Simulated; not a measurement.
# WGe2, PBEsol: a self-consistent calculation at fixed positions

Program: an electronic-structure code (development build), plane waves with its own PAW datasets. The cell is strained, with displaced atoms. It was generated, and needn't be a real material.

## Input

Lengths are in Å, energies in eV and positions fractional. Keys for the starting density, mixing and convergence are left out.

```yaml
crystal:
  lattice:
    - [-0.042249, 3.328471, 0.017774]
    - [3.248688, -0.042249, -0.040824]
    - [1.658061, 1.619235, -4.391495]
  atoms:
    - { symbol: W, position: [0.000743, 0.923985, 0.99806] }
    - { symbol: Ge, position: [0.310126, 0.353254, 0.332529] }
    - { symbol: Ge, position: [0.625709, 0.697856, 0.637378] }
kpoints:
  mp_grid: { grid: [6, 6, 4], shift: [0.0, 0.0, 0.5] }
magnetization:
  spin_polarized: false
scf:
  occupations: { method: fermi_dirac }
  lower_state_search: "off"
hamiltonian:
  pseudopotentials: { kind: paw }
  xc: pbesol
basis:
  ecutwfc: 420
```

## Result

- Free energy: -18762.8657 eV per cell, -6254.2886 eV per atom (its zero depends on the PAW datasets)
- Energy extrapolated to zero smearing: -18762.8437 eV per cell
- Valence electrons: 42
- k-points at the start of the run: 72
- Spin: not polarised

Electrons near each atom are the smooth valence density's integral over a sphere (radii in Å: W 1.40, Ge 1.40). The spheres may overlap, only waves up to 11 Å⁻¹ are summed, and the values aren't ionic charges.

| Atom | Electrons |
|---|---|
| W 1 | 12.43 |
| Ge 2 | 13.30 |
| Ge 3 | 13.22 |

Long-wave Fourier components of the smooth valence density, as its integral over the cell times exp(-iG·r), in electrons:

| h k l | d, Å | Re | Im |
|---|---|---|---|
| 0 0 1 | 4.379 | -2.96 | -1.13 |
| 1 0 0 | 3.121 | -2.93 | -2.22 |
| 1 0 1 | 3.100 | 0.65 | -2.09 |
| 0 1 1 | 3.070 | -2.22 | 4.18 |
| 0 1 0 | 3.020 | -2.46 | 4.89 |
| 1 -1 0 | 2.354 | 20.0 | 3.39 |
| 1 1 1 | 2.295 | 20.4 | 4.51 |
| 1 0 -1 | 2.206 | 20.2 | 1.61 |
| 0 1 2 | 2.198 | 19.6 | 2.65 |
| 0 0 2 | 2.189 | -0.68 | -0.90 |
| 1 0 2 | 2.183 | 18.6 | 5.87 |
| 0 1 -1 | 2.144 | 18.7 | -1.90 |
| 1 -1 -1 | 2.096 | -3.55 | -4.00 |
| 1 -1 1 | 2.052 | -5.04 | -6.09 |

This state isn't known to be the ground state.
